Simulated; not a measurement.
# Se4ZnIn2, r2SCAN: a self-consistent calculation at fixed positions

Program: an electronic-structure code (development build), plane waves with its own PAW datasets. The cell is a known structure type with other elements put in, at an estimated volume. It was generated, and needn't be a real material.

## Input

Lengths are in Å, energies in eV and positions fractional. Keys for the starting density, mixing and convergence are left out.

```yaml
crystal:
  lattice:
    - [4.01496, 0.0, 0.0]
    - [-2.00748, 3.477059, 0.0]
    - [-2.00748, 1.15902, 12.882629]
  atoms:
    - { symbol: Se, position: [0.459, 0.541, 0.377] }
    - { symbol: Se, position: [0.294, 0.706, 0.882] }
    - { symbol: Se, position: [0.872, 0.128, 0.616] }
    - { symbol: Se, position: [0.04, 0.96, 0.12] }
    - { symbol: Zn, position: [0.396, 0.604, 0.188] }
    - { symbol: In, position: [0.166, 0.834, 0.498] }
    - { symbol: In, position: [0.937, 0.063, 0.811] }
kpoints:
  mp_grid: { grid: [5, 5, 2], shift: [0.0, 0.0, 0.5] }
magnetization:
  spin_polarized: false
scf:
  occupations: { method: fermi_dirac }
  lower_state_search: "off"
hamiltonian:
  pseudopotentials: { kind: paw }
  xc: r2scan
basis:
  ecutwfc: 500
```

## Result

- Free energy: -36466.1249 eV per cell, -5209.4464 eV per atom (its zero depends on the PAW datasets)
- Energy extrapolated to zero smearing: -36466.1130 eV per cell
- Valence electrons: 102
- k-points at the start of the run: 15
- Spin: not polarised

Electrons near each atom are the smooth valence density's integral over a sphere (radii in Å: Se 1.40, Zn 1.40, In 1.40). The spheres may overlap, only waves up to 11 Å⁻¹ are summed, and the values aren't ionic charges.

| Atom | Electrons |
|---|---|
| Se 1 | 15.01 |
| Se 2 | 15.17 |
| Se 3 | 15.12 |
| Se 4 | 15.04 |
| Zn 5 | 11.26 |
| In 6 | 11.29 |
| In 7 | 11.66 |

Long-wave Fourier components of the smooth valence density, as the integral over the cell of the density times exp(-iG·r), in electrons:

| h k l | d, Å | Re | Im |
|---|---|---|---|
| 0 0 1 | 12.883 | -3.27 | -0.15 |
| 0 0 2 | 6.441 | -0.38 | 0.27 |
| 0 0 3 | 4.294 | -27.1 | 0.80 |
| 1 0 0 | 3.463 | 9.91 | -18.4 |
| 0 1 0 | 3.463 | 9.91 | 18.4 |
| 1 -1 -1 | 3.463 | 9.91 | 18.4 |
| 1 0 -1 | 3.422 | 14.2 | -25.4 |
| 1 -1 0 | 3.422 | 14.2 | 25.4 |
| 0 1 1 | 3.422 | 14.2 | 25.4 |
| 1 0 1 | 3.272 | -5.97 | 8.36 |
| 0 1 -1 | 3.272 | -5.97 | -8.36 |
| 1 -1 -2 | 3.272 | -5.97 | -8.36 |
| 0 0 4 | 3.221 | -36.6 | -0.26 |
| 1 0 -2 | 3.171 | -8.82 | 17.3 |

This state isn't known to be the ground state.
